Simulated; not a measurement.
# Si2Pt2Th, r2SCANh: a self-consistent calculation at fixed positions

Program: an electronic-structure code (development build), plane waves with its own PAW datasets. The cell matches entry 1538199 of the Crystallography Open Database, at 0.974 times its volume per atom.

## Input

Lengths are in Å, energies in eV and positions fractional. Keys for the starting density, mixing and convergence are left out.

```yaml
crystal:
  lattice:
    - [0.0, 4.218062, 0.0]
    - [4.218062, 0.0, 0.0]
    - [2.109031, 2.109031, -4.849616]
  atoms:
    - { symbol: Si, position: [0.375, 0.375, 0.25] }
    - { symbol: Si, position: [0.625, 0.625, 0.75] }
    - { symbol: Pt, position: [0.75, 0.25, 0.5] }
    - { symbol: Pt, position: [0.25, 0.75, 0.5] }
    - { symbol: Th, position: [0.0, 0.0, 0.0] }
kpoints:
  mp_grid: { grid: [3, 3, 3], shift: [0, 0, 0] }
magnetization:
  spin_polarized: false
scf:
  occupations: { method: fermi_dirac }
hamiltonian:
  pseudopotentials: { kind: paw }
  xc: r2scanh
basis:
  ecutwfc: 500
```

## Result

The hybrid ran on the mesh above. Its free energy and density were then corrected to a 5×5×4 mesh, by adding the change that an r2SCAN run showed between the two meshes.

- Free energy: -39597.4668 eV per cell, -7919.4934 eV per atom (its zero depends on the PAW datasets)
- Valence electrons: 56
- k-points at the start of the run: 6
- Spin: not polarised

Electrons near each atom are the smooth valence density's integral over a sphere (radii in Å: Si 1.40, Pt 1.40, Th 1.40). The spheres may overlap, only waves up to 11 Å⁻¹ are summed, and the values aren't ionic charges.

| Atom | Electrons |
|---|---|
| Si 1 | 3.92 |
| Si 2 | 3.92 |
| Pt 3 | 17.40 |
| Pt 4 | 17.40 |
| Th 5 | 8.49 |

Long-wave Fourier components of the smooth valence density, as its integral over the cell times exp(-iG·r), in electrons:

| h k l | d, Å | Re | Im |
|---|---|---|---|
| 0 0 1 | 4.850 | -21.9 | 0.00 |
| 0 1 0 | 3.868 | 3.12 | 0.00 |
| 0 1 1 | 3.868 | 3.12 | 0.00 |
| 1 0 0 | 3.868 | 3.12 | 0.00 |
| 1 0 1 | 3.868 | 3.12 | 0.00 |
| 1 1 1 | 2.983 | -16.0 | 0.00 |
| 1 -1 0 | 2.983 | -16.0 | 0.00 |
| 0 1 2 | 2.566 | 3.35 | 0.00 |
| 0 1 -1 | 2.566 | 3.36 | 0.00 |
| 1 0 2 | 2.566 | 3.35 | 0.00 |
| 1 0 -1 | 2.566 | 3.36 | 0.00 |
| 1 1 0 | 2.541 | 20.7 | 0.00 |
| 1 1 2 | 2.541 | 20.7 | 0.00 |
| 1 -1 1 | 2.541 | 20.7 | 0.00 |

This state isn't known to be the ground state.
